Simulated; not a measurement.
# S8Yb4Cd2, PBE: a self-consistent calculation at fixed positions

Program: an electronic-structure code (development build), plane waves with its own PAW datasets. The cell is strained, with displaced atoms. It was generated, and needn't be a real material.

## Input

Lengths are in Å, energies in eV and positions fractional. Keys for the starting density, mixing and convergence are left out.

```yaml
crystal:
  lattice:
    - [0.007944, 5.501126, 5.380072]
    - [5.862195, -0.288501, 5.676517]
    - [5.556922, 5.492298, 0.016772]
  atoms:
    - { symbol: S, position: [0.381267, 0.371061, 0.380575] }
    - { symbol: S, position: [0.388947, 0.86768, 0.875334] }
    - { symbol: S, position: [0.37327, 0.377511, 0.871345] }
    - { symbol: S, position: [0.877583, 0.37546, 0.874857] }
    - { symbol: S, position: [0.873132, 0.37869, 0.371454] }
    - { symbol: S, position: [0.873759, 0.875005, 0.872296] }
    - { symbol: S, position: [0.378597, 0.862739, 0.380741] }
    - { symbol: S, position: [0.878356, 0.869252, 0.379974] }
    - { symbol: Yb, position: [0.62187, 0.628962, 0.626465] }
    - { symbol: Yb, position: [0.123677, 0.620844, 0.628665] }
    - { symbol: Yb, position: [0.626142, 0.625813, 0.12458] }
    - { symbol: Yb, position: [0.629444, 0.127119, 0.621919] }
    - { symbol: Cd, position: [0.999016, 0.000241, 0.004443] }
    - { symbol: Cd, position: [0.245756, 0.252275, 0.252023] }
kpoints:
  mp_grid: { grid: [3, 3, 3], shift: [0.0, 0.0, 0.5] }
magnetization:
  spin_polarized: false
scf:
  occupations: { method: fermi_dirac }
  lower_state_search: "off"
hamiltonian:
  pseudopotentials: { kind: paw }
  xc: pbe
basis:
  ecutwfc: 420
```

## Result

- Free energy: -78924.0100 eV per cell, -5637.4293 eV per atom (its zero depends on the PAW datasets)
- Energy extrapolated to zero smearing: -78923.6240 eV per cell
- Valence electrons: 184
- k-points at the start of the run: 14
- Spin: not polarised

Electrons near each atom are the smooth valence density's integral over a sphere (radii in Å: S 1.32, Yb 1.40, Cd 1.40). The spheres may overlap, only waves up to 11 Å⁻¹ are summed, and the values aren't ionic charges.

| Atom | Electrons |
|---|---|
| S 1 | 5.36 |
| S 2 | 5.36 |
| S 3 | 5.36 |
| S 4 | 5.30 |
| S 5 | 5.38 |
| S 6 | 5.35 |
| S 7 | 5.30 |
| S 8 | 5.38 |
| Yb 9 | 21.94 |
| Yb 10 | 21.96 |
| Yb 11 | 21.95 |
| Yb 12 | 21.92 |
| Cd 13 | 18.82 |
| Cd 14 | 18.84 |

Long-wave Fourier components of the smooth valence density, as its integral over the cell times exp(-iG·r), in electrons:

| h k l | d, Å | Re | Im |
|---|---|---|---|
| 0 1 0 | 6.832 | -13.7 | 13.1 |
| 1 1 1 | 6.384 | -13.2 | -13.5 |
| 1 0 0 | 6.365 | -12.0 | 13.3 |
| 0 0 1 | 6.362 | -12.8 | 12.6 |
| 0 1 1 | 5.693 | -0.72 | -0.02 |
| 1 0 1 | 5.630 | 0.69 | -0.63 |
| 1 1 0 | 5.509 | -0.33 | -0.14 |
| 1 -1 0 | 4.108 | 31.5 | 2.71 |
| 1 2 1 | 4.070 | 31.4 | 0.98 |
| 0 1 -1 | 4.035 | 31.3 | 1.42 |
| 1 1 2 | 3.906 | 30.8 | -0.68 |
| 1 0 -1 | 3.857 | 30.6 | 0.70 |
| 2 1 1 | 3.846 | 30.6 | -1.11 |
| 0 2 1 | 3.539 | 41.1 | 39.3 |

This state isn't known to be the ground state.
